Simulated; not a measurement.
# Ag4Gd2, r2SCAN: a self-consistent calculation at fixed positions

Program: an electronic-structure code (development build), plane waves with its own PAW datasets. The cell matches entry 1509804 of the Crystallography Open Database, at 1.026 times its volume per atom.

## Input

Lengths are in Å, energies in eV and positions fractional. Keys for the starting density, mixing and convergence are left out.

```yaml
crystal:
  lattice:
    - [0.0, 0.0, 9.43222136]
    - [-3.77510741, 3.77510741, 0.0]
    - [1.88755371, 1.88755371, -4.71611068]
  atoms:
    - { symbol: Ag, position: [0.327, 0.0, 0.0] }
    - { symbol: Ag, position: [0.827, 0.5, 0.0] }
    - { symbol: Ag, position: [0.173, 0.5, 0.0] }
    - { symbol: Ag, position: [0.673, 0.0, 0.0] }
    - { symbol: Gd, position: [0.0, 0.0, 0.0] }
    - { symbol: Gd, position: [0.5, 0.5, 0.0] }
kpoints:
  mp_grid: { grid: [4, 4, 7], shift: [0.0, 0.0, 0.5] }
magnetization:
  spin_polarized: true
scf:
  occupations: { method: fermi_dirac, width: 0.0141 }
hamiltonian:
  pseudopotentials: { kind: paw }
  xc: r2scan
basis:
  ecutwfc: 500
```

## Result

- Free energy: -49109.7308 eV per cell, -8184.9551 eV per atom (its zero depends on the PAW datasets)
- Energy extrapolated to zero smearing: -49109.7297 eV per cell
- Valence electrons: 112
- k-points at the start of the run: 58 (the crystal's symmetry wasn't imposed)
- Spin: collinear
- Total spin moment of the cell: about 0.0 μB

Electrons near each atom are the smooth valence density's integral over a sphere (radii in Å: Ag 1.40, Gd 1.40). The spheres may overlap, only waves up to 11 Å⁻¹ are summed, and the values aren't ionic charges. The spin moments are the program's own, from other spheres that don't overlap.

| Atom | Electrons | Spin moment, μB |
|---|---|---|
| Ag 1 | 18.09 | -0.01 |
| Ag 2 | 18.09 | 0.01 |
| Ag 3 | 18.09 | 0.01 |
| Ag 4 | 18.09 | -0.01 |
| Gd 5 | 15.64 | -7.15 |
| Gd 6 | 15.64 | 7.15 |

Long-wave Fourier components of the smooth valence density, as its integral over the cell times exp(-iG·r), in electrons:

| h k l | d, Å | Re | Im |
|---|---|---|---|
| 2 0 -1 | 4.716 | -8.46 | 0.00 |
| 1 1 0 | 3.505 | -2.77 | 0.00 |
| 1 1 -1 | 3.505 | -2.78 | 0.00 |
| 1 -1 0 | 3.505 | -2.77 | 0.00 |
| 1 -1 -1 | 3.505 | -2.78 | 0.00 |
| 0 0 1 | 2.669 | 64.5 | 0.00 |
| 0 2 0 | 2.669 | 64.5 | 0.00 |
| 3 1 -2 | 2.416 | 58.1 | 0.00 |
| 3 1 -1 | 2.416 | 58.1 | 0.00 |
| 3 -1 -2 | 2.416 | 58.1 | 0.00 |
| 3 -1 -1 | 2.416 | 58.1 | 0.00 |
| 4 0 -2 | 2.358 | 1.65 | 0.00 |
| 2 0 0 | 2.323 | -6.51 | 0.00 |
| 2 0 -2 | 2.323 | -6.51 | 0.00 |

This state isn't known to be the ground state.
